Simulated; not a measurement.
# Ba2Cd2Sb2F2, a composed functional: a self-consistent calculation at fixed positions

Program: an electronic-structure code (development build), plane waves with its own PAW datasets. The cell is strained, with displaced atoms. It was generated, and needn't be a real material.

## Input

Lengths are in Å, energies in eV and positions fractional. Keys for the starting density, mixing and convergence are left out.

```yaml
crystal:
  lattice:
    - [4.564954, 0.017289, -0.079619]
    - [0.017289, 4.473688, 0.014633]
    - [-0.169351, 0.031124, 9.310807]
  atoms:
    - { symbol: Ba, position: [0.263935, 0.278204, 0.351039] }
    - { symbol: Ba, position: [0.772724, 0.751187, 0.655113] }
    - { symbol: Cd, position: [0.234052, 0.742624, 0.007758] }
    - { symbol: Cd, position: [0.772384, 0.231105, 0.017278] }
    - { symbol: Sb, position: [0.233279, 0.251645, 0.819474] }
    - { symbol: Sb, position: [0.739139, 0.773944, 0.212067] }
    - { symbol: F, position: [0.252271, 0.777283, 0.496311] }
    - { symbol: F, position: [0.77102, 0.263, 0.490403] }
kpoints:
  mp_grid: { grid: [4, 4, 2], shift: [0.5, 0.5, 0.5] }
magnetization:
  spin_polarized: false
scf:
  occupations: { method: fermi_dirac }
  lower_state_search: "off"
hamiltonian:
  pseudopotentials: { kind: paw }
  xc: { exchange: r2scan, correlation: pbe }
basis:
  ecutwfc: 500
```

## Result

- Free energy: -43090.4392 eV per cell, -5386.3049 eV per atom (its zero depends on the PAW datasets)
- Energy extrapolated to zero smearing: -43090.4392 eV per cell
- Valence electrons: 104
- k-points at the start of the run: 16
- Spin: not polarised

Electrons near each atom are the smooth valence density's integral over a sphere (radii in Å: Ba 1.40, Cd 1.40, Sb 1.40, F 0.96). The spheres may overlap, only waves up to 11 Å⁻¹ are summed, and the values aren't ionic charges.

| Atom | Electrons |
|---|---|
| Ba 1 | 7.39 |
| Ba 2 | 7.36 |
| Cd 3 | 18.77 |
| Cd 4 | 18.78 |
| Sb 5 | 13.27 |
| Sb 6 | 13.26 |
| F 7 | 6.75 |
| F 8 | 6.75 |

Long-wave Fourier components of the smooth valence density, as its integral over the cell times exp(-iG·r), in electrons:

| h k l | d, Å | Re | Im |
|---|---|---|---|
| 0 0 1 | 9.306 | 23.4 | -4.33 |
| 0 0 2 | 4.653 | 23.4 | -0.31 |
| 1 0 0 | 4.563 | 5.51 | -0.16 |
| 0 1 0 | 4.473 | 2.39 | -0.04 |
| 1 0 -1 | 4.156 | -10.1 | -4.43 |
| 0 1 1 | 4.043 | 12.4 | -2.80 |
| 1 0 1 | 4.040 | 16.5 | 0.50 |
| 0 1 -1 | 4.021 | -9.50 | -0.63 |
| 1 0 -2 | 3.317 | -16.8 | -2.80 |
| 0 1 2 | 3.236 | 18.2 | -3.92 |
| 0 1 -2 | 3.214 | -17.0 | -0.48 |
| 1 1 0 | 3.207 | 13.0 | 0.91 |
| 1 0 2 | 3.201 | 23.7 | -3.24 |
| 1 -1 0 | 3.182 | -13.0 | 5.18 |

This state isn't known to be the ground state.
